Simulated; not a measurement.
# B3Yb3Ag3, r2SCAN: a self-consistent calculation at fixed positions

Program: an electronic-structure code (development build), plane waves with its own PAW datasets. The cell is a known structure type with other elements put in, at an estimated volume. It was generated, and needn't be a real material.

## Input

Lengths are in Å, energies in eV and positions fractional. Keys for the starting density, mixing and convergence are left out.

```yaml
crystal:
  lattice:
    - [6.6892414, 0.0, 0.0]
    - [-3.3446207, 5.79305583, 0.0]
    - [0.0, 0.0, 3.92558065]
  atoms:
    - { symbol: B, position: [0.0, 0.0, 0.0] }
    - { symbol: Yb, position: [0.58159, 0.0, 0.0] }
    - { symbol: Yb, position: [0.41841, 0.41841, 0.0] }
    - { symbol: Yb, position: [0.0, 0.58159, 0.0] }
    - { symbol: B, position: [0.3333, 0.6667, 0.5] }
    - { symbol: B, position: [0.6667, 0.3333, 0.5] }
    - { symbol: Ag, position: [0.25011, 0.0, 0.5] }
    - { symbol: Ag, position: [0.74989, 0.74989, 0.5] }
    - { symbol: Ag, position: [0.0, 0.25011, 0.5] }
kpoints:
  mp_grid: { grid: [3, 3, 5], shift: [0.0, 0.0, 0.0] }
magnetization:
  spin_polarized: false
scf:
  occupations: { method: fermi_dirac, width: 0.1058 }
  lower_state_search: standard
hamiltonian:
  pseudopotentials: { kind: paw }
  xc: r2scan
basis:
  ecutwfc: 500
```

## Result

- Free energy: -64697.9918 eV per cell, -7188.6658 eV per atom (its zero depends on the PAW datasets)
- Energy extrapolated to zero smearing: -64697.7396 eV per cell
- Valence electrons: 138
- k-points at the start of the run: 12
- Spin: not polarised

Electrons near each atom are the smooth valence density's integral over a sphere (radii in Å: B 1.15, Yb 1.40, Ag 1.40). The spheres may overlap, only waves up to 11 Å⁻¹ are summed, and the values aren't ionic charges.

| Atom | Electrons |
|---|---|
| B 1 | 2.39 |
| Yb 2 | 22.06 |
| Yb 3 | 22.06 |
| Yb 4 | 22.06 |
| B 5 | 2.46 |
| B 6 | 2.46 |
| Ag 7 | 18.22 |
| Ag 8 | 18.22 |
| Ag 9 | 18.22 |

Long-wave Fourier components of the smooth valence density, as its integral over the cell times exp(-iG·r), in electrons:

| h k l | d, Å | Re | Im |
|---|---|---|---|
| 0 1 0 | 5.793 | 1.01 | 0.00 |
| 1 0 0 | 5.793 | 1.01 | 0.00 |
| 1 -1 0 | 5.793 | 1.01 | 0.00 |
| 0 0 1 | 3.926 | 10.1 | 0.00 |
| 1 1 0 | 3.345 | -30.0 | 4.78 |
| 1 -2 0 | 3.345 | -30.0 | 4.78 |
| 2 -1 0 | 3.345 | -30.0 | -4.78 |
| 0 1 1 | 3.250 | -23.0 | 0.00 |
| 0 1 -1 | 3.250 | -23.0 | 0.00 |
| 1 0 1 | 3.250 | -23.0 | 0.00 |
| 1 0 -1 | 3.250 | -23.0 | 0.00 |
| 1 -1 1 | 3.250 | -23.0 | 0.00 |
| 1 -1 -1 | 3.250 | -23.0 | 0.00 |
| 0 2 0 | 2.897 | 20.3 | 0.00 |

This state isn't known to be the ground state.
